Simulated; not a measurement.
# Ni6B12Yb4, BLYP +U: a self-consistent calculation at fixed positions

Program: an electronic-structure code (development build), plane waves with its own PAW datasets. The cell is strained, with displaced atoms. It was generated, and needn't be a real material.

## Input

Lengths are in Å, energies in eV and positions fractional. Keys for the starting density, mixing and convergence are left out.

```yaml
crystal:
  lattice:
    - [3.952764, 4.526725, -0.014087]
    - [3.810516, -4.389355, -3.459123]
    - [-3.855606, 4.451874, -3.587183]
  atoms:
    - { symbol: Ni, position: [0.236131, 0.606316, 0.37365], spin: 2.0 }
    - { symbol: Ni, position: [0.229346, 0.109028, 0.880606], spin: -2.0 }
    - { symbol: Ni, position: [0.75993, 0.875886, 0.113327], spin: -2.0 }
    - { symbol: Ni, position: [0.767666, 0.385016, 0.62218], spin: 2.0 }
    - { symbol: B, position: [0.401397, 0.295379, 0.226015] }
    - { symbol: B, position: [0.391904, 0.782152, 0.70725] }
    - { symbol: B, position: [0.61231, 0.215351, 0.287165] }
    - { symbol: B, position: [0.620527, 0.702088, 0.784289] }
    - { symbol: B, position: [0.071953, 0.434678, 0.05036] }
    - { symbol: B, position: [0.057955, 0.944493, 0.564416] }
    - { symbol: B, position: [0.93027, 0.055199, 0.452726] }
    - { symbol: B, position: [0.925525, 0.557835, 0.941653] }
    - { symbol: B, position: [0.368841, 0.444702, 0.066518] }
    - { symbol: B, position: [0.390034, 0.952149, 0.560296] }
    - { symbol: B, position: [0.622707, 0.074367, 0.444882] }
    - { symbol: B, position: [0.624976, 0.558557, 0.939793] }
    - { symbol: Yb, position: [0.273896, 0.859229, 0.129226], spin: 1.0 }
    - { symbol: Yb, position: [0.283794, 0.354426, 0.61638], spin: 1.0 }
    - { symbol: Yb, position: [0.731392, 0.645212, 0.368511], spin: -1.0 }
    - { symbol: Yb, position: [0.716267, 0.137248, 0.869614], spin: 1.0 }
    - { symbol: Ni, position: [0.003922, 0.250506, 0.242685], spin: -2.0 }
    - { symbol: Ni, position: [0.996248, 0.753919, 0.743899], spin: -2.0 }
kpoints:
  mp_grid: { grid: [3, 3, 3], shift: [0.5, 0.0, 0.5] }
magnetization:
  spin_polarized: true
scf:
  occupations: { method: methfessel_paxton, width: 0.0247 }
hamiltonian:
  pseudopotentials: { kind: paw }
  xc: blyp
  hubbard:
    sites:
      - { species: Ni, l: d, u_eff: 4.72 }
      - { species: Yb, l: f, u_eff: 3.02 }
    projectors: all-electron-ortho-atomic
basis:
  ecutwfc: 420
```

## Result

- Free energy: -92229.3947 eV per cell, -4192.2452 eV per atom (its zero depends on the PAW datasets)
- Energy extrapolated to zero smearing: -92229.3947 eV per cell
- Valence electrons: 240
- k-points at the start of the run: 14
- Spin: collinear

Electrons near each atom are the smooth valence density's integral over a sphere (radii in Å: Ni 1.38, B 1.15, Yb 1.40). The spheres may overlap, only waves up to 11 Å⁻¹ are summed, and the values aren't ionic charges. The spin moments are the program's own, from other spheres that don't overlap.

| Atom | Electrons | Spin moment, μB |
|---|---|---|
| Ni 1 | 18.17 | 0.00 |
| Ni 2 | 18.12 | -0.01 |
| Ni 3 | 18.15 | 0.00 |
| Ni 4 | 18.25 | -0.01 |
| B 5 | 3.14 | 0.00 |
| B 6 | 2.97 | 0.00 |
| B 7 | 3.19 | 0.00 |
| B 8 | 3.08 | 0.00 |
| B 9 | 3.07 | 0.00 |
| B 10 | 3.08 | 0.00 |
| B 11 | 3.09 | 0.00 |
| B 12 | 3.04 | 0.00 |
| B 13 | 3.13 | 0.00 |
| B 14 | 3.00 | 0.00 |
| B 15 | 3.18 | 0.00 |
| B 16 | 3.18 | 0.00 |
| Yb 17 | 22.18 | 0.00 |
| Yb 18 | 22.22 | 0.00 |
| Yb 19 | 22.20 | 0.00 |
| Yb 20 | 22.20 | 0.00 |
| Ni 21 | 17.84 | -0.03 |
| Ni 22 | 17.93 | 0.00 |

Long-wave Fourier components of the smooth valence density, as its integral over the cell times exp(-iG·r), in electrons:

| h k l | d, Å | Re | Im |
|---|---|---|---|
| 0 0 1 | 6.078 | -0.23 | -0.88 |
| 0 1 0 | 5.963 | 0.47 | 0.29 |
| 1 0 0 | 5.952 | 19.4 | 0.77 |
| 0 1 -1 | 5.794 | 23.9 | -1.37 |
| 1 -1 1 | 4.472 | 20.3 | 0.64 |
| 1 0 1 | 4.419 | -2.82 | 0.31 |
| 1 -1 0 | 4.367 | 2.61 | -1.90 |
| 1 0 -1 | 4.103 | 3.36 | 1.35 |
| 1 1 0 | 4.073 | -2.81 | 1.42 |
| 1 1 -1 | 3.892 | 31.2 | -5.96 |
| 0 1 1 | 3.522 | 79.7 | 5.06 |
| 0 1 -2 | 3.418 | 0.52 | -2.51 |
| 0 2 -1 | 3.357 | 0.35 | -2.53 |
| 1 -1 2 | 3.135 | 2.36 | 1.45 |

This state isn't known to be the ground state.
